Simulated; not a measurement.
# In4As4La2, r2SCAN: a self-consistent calculation at fixed positions

Program: an electronic-structure code (development build), plane waves with its own PAW datasets. The cell is a known structure type with other elements put in, then strained and with its atoms displaced. It was generated, and needn't be a real material.

## Input

Lengths are in Å, energies in eV and positions fractional. Keys for the starting density, mixing and convergence are left out.

```yaml
crystal:
  lattice:
    - [4.136628, 0.036864, 0.019983]
    - [-2.036389, 3.568829, 0.090599]
    - [0.085392, 0.496336, 18.085428]
  atoms:
    - { symbol: In, position: [0.342864, 0.651167, 0.1706] }
    - { symbol: In, position: [0.681737, 0.353444, 0.670582] }
    - { symbol: In, position: [0.3305, 0.658124, 0.328499] }
    - { symbol: In, position: [0.681752, 0.337089, 0.830354] }
    - { symbol: As, position: [0.347183, 0.677311, 0.602286] }
    - { symbol: As, position: [0.664466, 0.326258, 0.098539] }
    - { symbol: As, position: [0.329749, 0.658916, 0.897756] }
    - { symbol: As, position: [0.671422, 0.338136, 0.398517] }
    - { symbol: La, position: [0.00986, 0.01197, 0.005043] }
    - { symbol: La, position: [0.983938, 0.993881, 0.499422] }
kpoints:
  mp_grid: { grid: [5, 5, 1], shift: [0.0, 0.5, 0.0] }
magnetization:
  spin_polarized: false
scf:
  occupations: { method: fermi_dirac, width: 0.1397 }
  lower_state_search: "off"
hamiltonian:
  pseudopotentials: { kind: paw }
  xc: r2scan
basis:
  ecutwfc: 500
```

## Result

- Free energy: -54442.0248 eV per cell, -5444.2025 eV per atom (its zero depends on the PAW datasets)
- Energy extrapolated to zero smearing: -54441.8550 eV per cell
- Valence electrons: 134
- k-points at the start of the run: 13
- Spin: not polarised

Electrons near each atom are the smooth valence density's integral over a sphere (radii in Å: In 1.40, As 1.40, La 1.40). The spheres may overlap, only waves up to 11 Å⁻¹ are summed, and the values aren't ionic charges.

| Atom | Electrons |
|---|---|
| In 1 | 11.47 |
| In 2 | 11.48 |
| In 3 | 11.47 |
| In 4 | 11.48 |
| As 5 | 14.28 |
| As 6 | 14.31 |
| As 7 | 14.26 |
| As 8 | 14.28 |
| La 9 | 8.28 |
| La 10 | 8.27 |

Long-wave Fourier components of the smooth valence density, as its integral over the cell times exp(-iG·r), in electrons:

| h k l | d, Å | Re | Im |
|---|---|---|---|
| 0 0 1 | 18.064 | 0.29 | -0.11 |
| 0 0 2 | 9.032 | 9.91 | -0.37 |
| 0 0 3 | 6.021 | 0.66 | -0.86 |
| 0 0 4 | 4.516 | -43.7 | -1.49 |
| 0 0 5 | 3.613 | -0.46 | -2.85 |
| 1 0 0 | 3.609 | -29.0 | 1.63 |
| 0 1 0 | 3.583 | -31.5 | -0.17 |
| 1 0 1 | 3.564 | -3.75 | -0.52 |
| 1 -1 0 | 3.555 | -28.2 | 1.75 |
| 0 1 1 | 3.552 | 1.61 | -2.12 |
| 1 0 -1 | 3.515 | 3.98 | -2.07 |
| 1 -1 -1 | 3.502 | -3.74 | 1.62 |
| 0 1 -1 | 3.478 | -2.04 | -1.62 |
| 1 -1 1 | 3.475 | 3.32 | -1.14 |

This state isn't known to be the ground state.
